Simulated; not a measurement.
# CaHg, PBE: a self-consistent calculation at fixed positions

Program: an electronic-structure code (development build), plane waves with its own PAW datasets. The cell is a known structure type with other elements put in, then strained and with its atoms displaced. It was generated, and needn't be a real material.

## Input

Lengths are in Å, energies in eV and positions fractional. Keys for the starting density, mixing and convergence are left out.

```yaml
crystal:
  lattice:
    - [0.017127, 2.808956, 2.772806]
    - [2.769051, 0.001818, 2.788115]
    - [2.813803, 2.869017, -0.042934]
  atoms:
    - { symbol: Ca, position: [0.924006, 0.059, 0.040411] }
    - { symbol: Hg, position: [0.497874, 0.549781, 0.481014] }
kpoints:
  mp_grid: { grid: [6, 6, 6], shift: [0.5, 0.0, 0.0] }
magnetization:
  spin_polarized: false
scf:
  occupations: { method: fermi_dirac }
  lower_state_search: "off"
hamiltonian:
  pseudopotentials: { kind: paw }
  xc: pbe
basis:
  ecutwfc: 420
```

## Result

- Free energy: -15629.9064 eV per cell, -7814.9532 eV per atom (its zero depends on the PAW datasets)
- Energy extrapolated to zero smearing: -15629.8921 eV per cell
- Valence electrons: 30
- k-points at the start of the run: 108
- Spin: not polarised

Electrons near each atom are the smooth valence density's integral over a sphere (radii in Å: Ca 1.40, Hg 1.40). The spheres may overlap, only waves up to 11 Å⁻¹ are summed, and the values aren't ionic charges.

| Atom | Electrons |
|---|---|
| Ca 1 | 8.78 |
| Hg 2 | 18.84 |

Long-wave Fourier components of the smooth valence density, as its integral over the cell times exp(-iG·r), in electrons:

| h k l | d, Å | Re | Im |
|---|---|---|---|
| 0 0 1 | 3.298 | -7.48 | -3.15 |
| 1 1 1 | 3.232 | -7.12 | 1.50 |
| 0 1 0 | 3.229 | -7.03 | 1.91 |
| 1 0 0 | 3.206 | -7.88 | 2.58 |
| 1 0 1 | 2.837 | 16.9 | 2.75 |
| 1 1 0 | 2.801 | 16.4 | -2.91 |
| 0 1 1 | 2.782 | 15.7 | -5.28 |
| 0 1 -1 | 2.014 | 10.7 | -3.71 |
| 1 1 2 | 2.009 | 11.1 | -1.88 |
| 1 0 -1 | 1.984 | 10.2 | 1.56 |
| 2 1 1 | 1.973 | 10.8 | -0.12 |
| 1 -1 0 | 1.965 | 9.44 | 5.04 |
| 1 2 1 | 1.965 | 9.67 | -5.29 |
| 1 0 2 | 1.728 | -2.92 | -1.59 |

This state isn't known to be the ground state.
